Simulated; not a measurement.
# Na2Sc2Se4, a composed functional: a self-consistent calculation at fixed positions

Program: an electronic-structure code (development build), plane waves with its own PAW datasets. The cell is disordered. It was generated, and needn't be a real material.

## Input

Lengths are in Å, energies in eV and positions fractional. Keys for the starting density, mixing and convergence are left out.

```yaml
crystal:
  lattice:
    - [6.374757, 0.353353, 0.466622]
    - [-0.096809, 5.819886, -0.168568]
    - [-1.514772, 1.145146, 5.508909]
  atoms:
    - { symbol: Na, position: [0.758906, 0.479839, 0.706778] }
    - { symbol: Na, position: [0.224819, 0.791829, 0.313452] }
    - { symbol: Sc, position: [0.339628, 0.077864, 0.753363] }
    - { symbol: Sc, position: [0.987357, 0.309109, 0.268443] }
    - { symbol: Se, position: [0.808968, 0.958578, 0.816046] }
    - { symbol: Se, position: [0.219019, 0.559236, 0.822888] }
    - { symbol: Se, position: [0.629357, 0.993089, 0.227553] }
    - { symbol: Se, position: [0.52504, 0.445397, 0.208148] }
kpoints:
  mp_grid: { grid: [3, 3, 3], shift: [0.0, 0.0, 0.0] }
magnetization:
  spin_polarized: false
scf:
  occupations: { method: fermi_dirac }
  lower_state_search: "off"
hamiltonian:
  pseudopotentials: { kind: paw }
  xc: { exchange: { rpw86: 0.28, pbe: 0.72 }, correlation: pbe }
basis:
  ecutwfc: 420
```

## Result

- Free energy: -29177.2364 eV per cell, -3647.1545 eV per atom (its zero depends on the PAW datasets)
- Energy extrapolated to zero smearing: -29177.1227 eV per cell
- Valence electrons: 104
- k-points at the start of the run: 14
- Spin: not polarised

Electrons near each atom are the smooth valence density's integral over a sphere (radii in Å: Na 1.40, Sc 1.40, Se 1.40). The spheres may overlap, only waves up to 11 Å⁻¹ are summed, and the values aren't ionic charges.

| Atom | Electrons |
|---|---|
| Na 1 | 8.28 |
| Na 2 | 8.29 |
| Sc 3 | 9.24 |
| Sc 4 | 9.28 |
| Se 5 | 14.83 |
| Se 6 | 14.92 |
| Se 7 | 14.84 |
| Se 8 | 14.91 |

Long-wave Fourier components of the smooth valence density, as its integral over the cell times exp(-iG·r), in electrons:

| h k l | d, Å | Re | Im |
|---|---|---|---|
| 1 0 0 | 6.283 | -10.1 | 5.12 |
| 0 1 0 | 5.721 | 0.18 | -1.25 |
| 0 0 1 | 5.636 | 11.4 | -1.54 |
| 1 0 -1 | 4.654 | -8.68 | -13.6 |
| 0 1 1 | 4.442 | -7.16 | 1.28 |
| 1 1 0 | 4.385 | 6.00 | 17.6 |
| 1 -1 0 | 4.090 | -8.37 | 13.6 |
| 1 0 1 | 3.850 | 1.39 | 16.6 |
| 1 -1 -1 | 3.800 | 1.89 | 4.91 |
| 0 1 -1 | 3.691 | 6.46 | 0.54 |
| 1 1 1 | 3.476 | -7.77 | 4.81 |
| 1 1 -1 | 3.446 | 8.76 | 24.4 |
| 2 0 0 | 3.141 | -18.2 | -5.80 |
| 2 0 -1 | 2.994 | 22.6 | 34.5 |

This state isn't known to be the ground state.
